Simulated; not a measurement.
# O2Rb2Pb, PBE: a self-consistent calculation at fixed positions

Program: an electronic-structure code (development build), plane waves with its own PAW datasets. The cell is a known structure type with other elements put in, at an estimated volume. It was generated, and needn't be a real material.

## Input

Lengths are in Å, energies in eV and positions fractional. Keys for the starting density, mixing and convergence are left out.

```yaml
crystal:
  lattice:
    - [0.0, 4.163611, 0.0]
    - [4.163611, 0.0, 0.0]
    - [2.081805, 2.081805, -7.152741]
  atoms:
    - { symbol: O, position: [0.138, 0.138, 0.724] }
    - { symbol: O, position: [0.862, 0.862, 0.276] }
    - { symbol: Rb, position: [0.338, 0.338, 0.324] }
    - { symbol: Rb, position: [0.662, 0.662, 0.676] }
    - { symbol: Pb, position: [0.0, 0.0, 0.0] }
kpoints:
  mp_grid: { grid: [5, 5, 3], shift: [0.0, 0.0, 0.5] }
magnetization:
  spin_polarized: false
scf:
  occupations: { method: fermi_dirac }
  lower_state_search: "off"
hamiltonian:
  pseudopotentials: { kind: paw }
  xc: pbe
basis:
  ecutwfc: 420
```

## Result

- Free energy: -19574.6201 eV per cell, -3914.9240 eV per atom (its zero depends on the PAW datasets)
- Energy extrapolated to zero smearing: -19574.5783 eV per cell
- Valence electrons: 44
- k-points at the start of the run: 24
- Spin: not polarised

Electrons near each atom are the smooth valence density's integral over a sphere (radii in Å: O 0.95, Rb 1.40, Pb 1.40). The spheres may overlap, only waves up to 11 Å⁻¹ are summed, and the values aren't ionic charges.

| Atom | Electrons |
|---|---|
| O 1 | 5.60 |
| O 2 | 5.60 |
| Rb 3 | 7.49 |
| Rb 4 | 7.49 |
| Pb 5 | 12.32 |

Long-wave Fourier components of the smooth valence density, as its integral over the cell times exp(-iG·r), in electrons:

| h k l | d, Å | Re | Im |
|---|---|---|---|
| 0 0 1 | 7.153 | 3.52 | 0.00 |
| 0 1 0 | 3.998 | 10.3 | 0.00 |
| 0 1 1 | 3.998 | 10.3 | 0.00 |
| 1 0 0 | 3.998 | 10.3 | 0.00 |
| 1 0 1 | 3.998 | 10.3 | 0.00 |
| 0 0 2 | 3.576 | -6.97 | 0.00 |
| 0 1 2 | 3.136 | 8.51 | 0.00 |
| 0 1 -1 | 3.136 | 8.51 | 0.00 |
| 1 0 2 | 3.136 | 8.51 | 0.00 |
| 1 0 -1 | 3.136 | 8.51 | 0.00 |
| 1 1 1 | 2.944 | 24.4 | 0.00 |
| 1 -1 0 | 2.944 | 24.4 | 0.00 |
| 1 1 2 | 2.723 | 2.01 | 0.00 |
| 1 -1 1 | 2.723 | 2.01 | 0.00 |

This state isn't known to be the ground state.
